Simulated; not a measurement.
# Na2Au2O4, a composed functional: a self-consistent calculation at fixed positions

Program: an electronic-structure code (development build), plane waves with its own PAW datasets. The cell is strained, with displaced atoms. It was generated, and needn't be a real material.

## Input

Lengths are in Å, energies in eV and positions fractional. Keys for the starting density, mixing and convergence are left out.

```yaml
crystal:
  lattice:
    - [3.924148, -0.007884, 0.017901]
    - [1.973582, -5.58794, -0.034083]
    - [-0.026123, -0.043022, -5.765421]
  atoms:
    - { symbol: Na, position: [0.355263, 0.36477, 0.766589] }
    - { symbol: Na, position: [0.683734, 0.623221, 0.23919] }
    - { symbol: Au, position: [0.004245, 0.023511, 0.768428] }
    - { symbol: Au, position: [0.028554, 0.963489, 0.232146] }
    - { symbol: O, position: [0.105735, 0.772145, 0.000921] }
    - { symbol: O, position: [0.878036, 0.233105, 0.483166] }
    - { symbol: O, position: [0.888908, 0.218333, 0.999437] }
    - { symbol: O, position: [0.118356, 0.750673, 0.506649] }
kpoints:
  mp_grid: { grid: [5, 3, 3], shift: [0.0, 0.0, 0.0] }
magnetization:
  spin_polarized: false
scf:
  occupations: { method: tetrahedron }
  lower_state_search: "off"
hamiltonian:
  pseudopotentials: { kind: paw }
  xc: { exchange: { rpbe: 0.8, rpw86: 0.2 }, correlation: lda }
basis:
  ecutwfc: 420
```

## Result

- Free energy: -31846.8649 eV per cell, -3980.8581 eV per atom (its zero depends on the PAW datasets)
- Valence electrons: 80
- k-points at the start of the run: 23
- Spin: not polarised

Electrons near each atom are the smooth valence density's integral over a sphere (radii in Å: Na 1.40, Au 1.40, O 0.95). The spheres may overlap, only waves up to 11 Å⁻¹ are summed, and the values aren't ionic charges.

| Atom | Electrons |
|---|---|
| Na 1 | 8.31 |
| Na 2 | 8.31 |
| Au 3 | 18.81 |
| Au 4 | 18.91 |
| O 5 | 5.97 |
| O 6 | 5.65 |
| O 7 | 5.95 |
| O 8 | 5.65 |

Long-wave Fourier components of the smooth valence density, as its integral over the cell times exp(-iG·r), in electrons:

| h k l | d, Å | Re | Im |
|---|---|---|---|
| 0 0 1 | 5.765 | 4.93 | -0.41 |
| 0 1 0 | 5.583 | 23.2 | 0.96 |
| 0 1 1 | 4.042 | 18.7 | 0.47 |
| 0 1 -1 | 3.981 | -11.6 | -0.68 |
| 1 1 0 | 3.707 | 37.5 | -0.54 |
| 1 0 0 | 3.697 | 34.3 | -1.64 |
| 1 0 -1 | 3.132 | -7.55 | 1.07 |
| 1 1 -1 | 3.123 | 13.4 | -0.72 |
| 1 1 1 | 3.113 | -8.02 | 0.67 |
| 1 0 1 | 3.093 | 12.6 | -1.78 |
| 0 0 2 | 2.882 | -17.2 | 1.10 |
| 0 2 0 | 2.792 | 2.81 | 0.24 |
| 1 2 0 | 2.706 | 21.5 | -1.91 |
| 1 -1 0 | 2.695 | 22.7 | -4.60 |

This state isn't known to be the ground state.
